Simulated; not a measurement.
# Pd6Ce3Ga9, PBE: a self-consistent calculation at fixed positions

Program: an electronic-structure code (development build), plane waves with its own PAW datasets. The cell is a slab in vacuum. It was generated, and needn't be a real material.

## Input

Lengths are in Å, energies in eV and positions fractional. Keys for the starting density, mixing and convergence are left out.

```yaml
crystal:
  lattice:
    - [4.405976, 0.0, 0.0]
    - [-0.131344, -5.55771, 0.0]
    - [0.0, 0.0, 22.086672]
  atoms:
    - { symbol: Pd, position: [0.993637, 0.570941, 0.039082] }
    - { symbol: Pd, position: [0.949102, 0.059399, 0.252374] }
    - { symbol: Pd, position: [0.93128, 0.550981, 0.462402] }
    - { symbol: Pd, position: [0.99179, 0.075692, 0.103476] }
    - { symbol: Pd, position: [0.962259, 0.558606, 0.323239] }
    - { symbol: Pd, position: [0.903969, 0.05561, 0.534356] }
    - { symbol: Ce, position: [0.981952, 0.567791, 0.179815] }
    - { symbol: Ce, position: [0.945482, 0.06958, 0.395448] }
    - { symbol: Ce, position: [0.899512, 0.534399, 0.608266] }
    - { symbol: Ga, position: [0.469245, 0.854859, 0.07082] }
    - { symbol: Ga, position: [0.45862, 0.316744, 0.286941] }
    - { symbol: Ga, position: [0.420583, 0.789202, 0.503001] }
    - { symbol: Ga, position: [0.491602, 0.328514, 0.06989] }
    - { symbol: Ga, position: [0.452254, 0.814552, 0.286378] }
    - { symbol: Ga, position: [0.426484, 0.292839, 0.502239] }
    - { symbol: Ga, position: [0.459428, 0.064174, 0.179907] }
    - { symbol: Ga, position: [0.451124, 0.558077, 0.388434] }
    - { symbol: Ga, position: [0.403452, 0.037702, 0.607642] }
kpoints:
  mp_grid: { grid: [4, 3, 1], shift: [0.0, 0.5, 0.0] }
magnetization:
  spin_polarized: false
scf:
  occupations: { method: fermi_dirac }
  lower_state_search: "off"
hamiltonian:
  pseudopotentials: { kind: paw }
  xc: pbe
basis:
  ecutwfc: 420
```

## Result

- Free energy: -95619.9247 eV per cell, -5312.2180 eV per atom (its zero depends on the PAW datasets)
- Energy extrapolated to zero smearing: -95619.4508 eV per cell
- Valence electrons: 261
- k-points at the start of the run: 7
- Spin: not polarised

Electrons near each atom are the smooth valence density's integral over a sphere (radii in Å: Pd 1.40, Ce 1.40, Ga 1.40). The spheres may overlap, only waves up to 11 Å⁻¹ are summed, and the values aren't ionic charges.

| Atom | Electrons |
|---|---|
| Pd 1 | 17.14 |
| Pd 2 | 17.31 |
| Pd 3 | 17.30 |
| Pd 4 | 17.29 |
| Pd 5 | 17.37 |
| Pd 6 | 17.34 |
| Ce 7 | 9.22 |
| Ce 8 | 9.24 |
| Ce 9 | 9.22 |
| Ga 10 | 11.99 |
| Ga 11 | 12.09 |
| Ga 12 | 12.04 |
| Ga 13 | 11.95 |
| Ga 14 | 12.09 |
| Ga 15 | 12.05 |
| Ga 16 | 12.05 |
| Ga 17 | 12.11 |
| Ga 18 | 11.89 |

Long-wave Fourier components of the smooth valence density, as its integral over the cell times exp(-iG·r), in electrons:

| h k l | d, Å | Re | Im |
|---|---|---|---|
| 0 0 1 | 22.087 | -47.7 | -107 |
| 0 0 2 | 11.043 | 36.9 | -37.2 |
| 0 0 3 | 7.362 | -7.15 | -5.55 |
| 0 1 0 | 5.558 | 3.45 | -3.22 |
| 0 0 4 | 5.522 | 17.8 | -59.3 |
| 0 1 1 | 5.390 | 5.09 | -0.91 |
| 0 1 -1 | 5.390 | 7.66 | -3.25 |
| 0 1 2 | 4.965 | -29.3 | -34.5 |
| 0 1 -2 | 4.965 | 0.69 | 44.9 |
| 0 1 3 | 4.436 | -22.6 | 43.2 |
| 0 1 -3 | 4.436 | -40.1 | -16.3 |
| 0 0 5 | 4.417 | -38.2 | -30.6 |
| 1 0 0 | 4.405 | 12.2 | 0.70 |
| 1 0 1 | 4.320 | 2.71 | -11.5 |

This state isn't known to be the ground state.
